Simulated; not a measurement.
# Ti6In2, PBE +U with spin-orbit coupling: a self-consistent calculation at fixed positions

Program: an electronic-structure code (development build), plane waves with its own PAW datasets. The cell is a known structure type with other elements put in, at an estimated volume. It was generated, and needn't be a real material.

## Input

Lengths are in Å, energies in eV and positions fractional. Keys for the starting density, mixing and convergence are left out.

```yaml
crystal:
  lattice:
    - [4.384497, 4.384497, 0.0]
    - [4.384497, -4.384497, 0.0]
    - [0.0, 0.0, 4.384497]
  atoms:
    - { symbol: Ti, position: [0.25, 0.75, 0.5], spin: 1, spin_axis: [0.70711, 0.70711, 0.0] }
    - { symbol: Ti, position: [0.75, 0.25, 0.5], spin: 1, spin_axis: [0.70711, 0.70711, 0.0] }
    - { symbol: Ti, position: [0.25, 0.25, 0.5], spin: 1, spin_axis: [0.70711, 0.70711, 0.0] }
    - { symbol: Ti, position: [0.75, 0.75, 0.5], spin: 1, spin_axis: [0.70711, 0.70711, 0.0] }
    - { symbol: Ti, position: [0.0, 0.5, 0.0], spin: 1, spin_axis: [0.70711, 0.70711, 0.0] }
    - { symbol: Ti, position: [0.5, 0.0, 0.0], spin: 1, spin_axis: [0.70711, 0.70711, 0.0] }
    - { symbol: In, position: [0.0, 0.0, 0.0] }
    - { symbol: In, position: [0.5, 0.5, 0.0] }
kpoints:
  mp_grid: { grid: [3, 3, 4], shift: [0.5, 0.5, 0.5] }
magnetization:
  noncollinear: true
  spin_orbit: true
scf:
  occupations: { method: fermi_dirac }
hamiltonian:
  pseudopotentials: { kind: paw_fr }
  xc: pbe
  hubbard:
    projectors: all-electron-ortho-atomic
    sites: [{ species: Ti, l: d, u_eff: 2.65 }]
basis:
  ecutwfc: 420
```

## Result

- Free energy: -26185.0345 eV per cell, -3273.1293 eV per atom (its zero depends on the PAW datasets)
- Energy extrapolated to zero smearing: -26184.9739 eV per cell
- Valence electrons: 98
- k-points at the start of the run: 8
- Spin: spinor wavefunctions
- Total spin moment of the cell: about (7.2, 7.2, 0.0) μB

Electrons near each atom are the smooth valence density's integral over a sphere (radii in Å: Ti 1.40, In 1.40). The spheres may overlap, only waves up to 11 Å⁻¹ are summed, and the values aren't ionic charges. The spin moments are the program's own, under a smooth weight round each atom that overlaps its neighbours', so an atom can show some of a neighbour's spin and they needn't add up to the total.

| Atom | Electrons | Spin moment (x, y, z), μB |
|---|---|---|
| Ti 1 | 10.63 | 0.85, 0.85, 0.00 |
| Ti 2 | 10.63 | 0.85, 0.85, 0.00 |
| Ti 3 | 10.63 | 0.85, 0.85, 0.00 |
| Ti 4 | 10.63 | 0.85, 0.85, 0.00 |
| Ti 5 | 10.63 | 0.86, 0.86, 0.00 |
| Ti 6 | 10.63 | 0.86, 0.86, 0.00 |
| In 7 | 11.64 | -0.03, -0.03, 0.00 |
| In 8 | 11.64 | -0.03, -0.03, 0.00 |

Eigenvalues of the Hubbard occupation matrices (spin and orbital together):

- Ti 1 3d: 0.04 0.04 0.06 0.19 0.20 0.21 0.21 0.47 0.66 0.68
- Ti 2 3d: 0.04 0.04 0.06 0.19 0.20 0.21 0.21 0.47 0.66 0.68
- Ti 3 3d: 0.04 0.04 0.06 0.19 0.20 0.21 0.21 0.47 0.66 0.68
- Ti 4 3d: 0.04 0.04 0.06 0.19 0.20 0.21 0.21 0.47 0.66 0.68
- Ti 5 3d: 0.04 0.04 0.06 0.19 0.20 0.20 0.21 0.49 0.68 0.68
- Ti 6 3d: 0.04 0.04 0.06 0.19 0.20 0.20 0.21 0.49 0.68 0.68

Long-wave Fourier components of the smooth valence density, as its integral over the cell times exp(-iG·r), in electrons:

| h k l | d, Å | Re | Im |
|---|---|---|---|
| 0 0 1 | 4.385 | 1.24 | 0.00 |
| 1 1 0 | 4.385 | 1.25 | 0.00 |
| 1 -1 0 | 4.385 | 1.25 | 0.00 |
| 0 2 0 | 3.100 | 0.88 | 0.00 |
| 1 1 1 | 3.100 | 0.86 | 0.00 |
| 1 1 -1 | 3.100 | 0.86 | 0.00 |
| 1 -1 1 | 3.100 | 0.86 | 0.00 |
| 1 -1 -1 | 3.100 | 0.86 | 0.00 |
| 2 0 0 | 3.100 | 0.88 | 0.00 |
| 0 2 1 | 2.531 | 50.0 | 0.00 |
| 0 2 -1 | 2.531 | 50.0 | 0.00 |
| 2 0 1 | 2.531 | 50.0 | 0.00 |
| 2 0 -1 | 2.531 | 50.0 | 0.00 |
| 0 0 2 | 2.192 | 43.1 | 0.00 |

This state isn't known to be the ground state.
